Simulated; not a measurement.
# KErSe2, PBE: a self-consistent calculation at fixed positions

Program: an electronic-structure code (development build), plane waves with its own PAW datasets. The cell is a known structure type with other elements put in, then strained and with its atoms displaced. It was generated, and needn't be a real material.

## Input

Lengths are in Å, energies in eV and positions fractional. Keys for the starting density, mixing and convergence are left out.

```yaml
crystal:
  lattice:
    - [2.092647, 3.617737, -0.005947]
    - [-2.096129, 3.619747, -0.003088]
    - [-2.100187, 1.197728, 7.646701]
  atoms:
    - { symbol: K, position: [0.025245, 0.950823, 0.002716] }
    - { symbol: Er, position: [0.466169, 0.029186, 0.506165] }
    - { symbol: Se, position: [0.201697, 0.607331, 0.707312] }
    - { symbol: Se, position: [0.811983, 0.488927, 0.302238] }
kpoints:
  mp_grid: { grid: [5, 5, 3], shift: [0.5, 0.5, 0.5] }
magnetization:
  spin_polarized: false
scf:
  occupations: { method: fermi_dirac }
  lower_state_search: "off"
hamiltonian:
  pseudopotentials: { kind: paw }
  xc: pbe
basis:
  ecutwfc: 420
```

## Result

- Free energy: -24568.0130 eV per cell, -6142.0033 eV per atom (its zero depends on the PAW datasets)
- Energy extrapolated to zero smearing: -24567.7231 eV per cell
- Valence electrons: 63
- k-points at the start of the run: 38
- Spin: not polarised

Electrons near each atom are the smooth valence density's integral over a sphere (radii in Å: K 1.40, Er 1.40, Se 1.40). The spheres may overlap, only waves up to 11 Å⁻¹ are summed, and the values aren't ionic charges.

| Atom | Electrons |
|---|---|
| K 1 | 7.86 |
| Er 2 | 19.98 |
| Se 3 | 15.11 |
| Se 4 | 15.11 |

Long-wave Fourier components of the smooth valence density, as its integral over the cell times exp(-iG·r), in electrons:

| h k l | d, Å | Re | Im |
|---|---|---|---|
| 0 0 1 | 7.647 | -21.1 | 0.91 |
| 0 0 2 | 3.823 | 1.78 | -0.24 |
| 0 1 1 | 3.582 | -11.8 | 5.79 |
| 1 0 0 | 3.578 | -1.62 | -4.67 |
| 1 1 0 | 3.576 | -9.66 | 0.18 |
| 0 1 0 | 3.458 | -0.30 | 5.48 |
| 1 0 -1 | 3.458 | -2.94 | 3.45 |
| 1 1 1 | 3.449 | 0.02 | 9.04 |
| 0 1 2 | 3.065 | 39.4 | -10.1 |
| 1 1 -1 | 3.064 | 39.7 | -4.68 |
| 1 0 1 | 3.060 | 37.2 | 0.34 |
| 1 0 -2 | 2.847 | -3.45 | -4.55 |
| 0 1 -1 | 2.845 | 3.30 | 0.04 |
| 1 1 2 | 2.838 | 1.22 | -3.29 |

This state isn't known to be the ground state.
